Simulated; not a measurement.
# SrTe, PBE: a self-consistent calculation at fixed positions

Program: an electronic-structure code (development build), plane waves with its own PAW datasets. The cell is strained, with displaced atoms. It was generated, and needn't be a real material.

## Input

Lengths are in Å, energies in eV and positions fractional. Keys for the starting density, mixing and convergence are left out.

```yaml
crystal:
  lattice:
    - [0.033762, 3.158405, 3.187152]
    - [3.269324, -0.008855, 3.229769]
    - [3.35084, 3.282537, -0.090371]
  atoms:
    - { symbol: Sr, position: [0.028007, 0.961653, 0.019889] }
    - { symbol: Te, position: [0.49122, 0.487546, 0.527831] }
kpoints:
  mp_grid: { grid: [5, 5, 5], shift: [0.0, 0.5, 0.5] }
magnetization:
  spin_polarized: false
scf:
  occupations: { method: fermi_dirac }
  lower_state_search: "off"
hamiltonian:
  pseudopotentials: { kind: paw }
  xc: pbe
basis:
  ecutwfc: 420
```

## Result

- Free energy: -10527.5598 eV per cell, -5263.7799 eV per atom (its zero depends on the PAW datasets)
- Energy extrapolated to zero smearing: -10527.5598 eV per cell
- Valence electrons: 26
- k-points at the start of the run: 63
- Spin: not polarised

Electrons near each atom are the smooth valence density's integral over a sphere (radii in Å: Sr 1.40, Te 1.40). The spheres may overlap, only waves up to 11 Å⁻¹ are summed, and the values aren't ionic charges.

| Atom | Electrons |
|---|---|
| Sr 1 | 8.05 |
| Te 2 | 14.28 |

Long-wave Fourier components of the smooth valence density, as its integral over the cell times exp(-iG·r), in electrons:

| h k l | d, Å | Re | Im |
|---|---|---|---|
| 0 0 1 | 3.875 | -5.41 | 1.26 |
| 0 1 0 | 3.749 | -5.58 | 0.51 |
| 1 1 1 | 3.733 | -5.43 | 0.12 |
| 1 0 0 | 3.682 | -5.46 | -1.62 |
| 0 1 1 | 3.291 | 15.3 | -0.40 |
| 1 1 0 | 3.251 | 15.1 | 1.68 |
| 1 0 1 | 3.221 | 14.7 | -2.67 |
| 1 1 2 | 2.344 | 10.3 | -2.15 |
| 0 1 -1 | 2.336 | 9.99 | 2.96 |
| 1 0 -1 | 2.329 | 10.2 | 1.48 |
| 1 2 1 | 2.298 | 10.2 | 0.82 |
| 1 -1 0 | 2.263 | 9.74 | -1.39 |
| 2 1 1 | 2.243 | 9.78 | -0.60 |
| 0 1 2 | 2.014 | -3.35 | 1.57 |

This state isn't known to be the ground state.
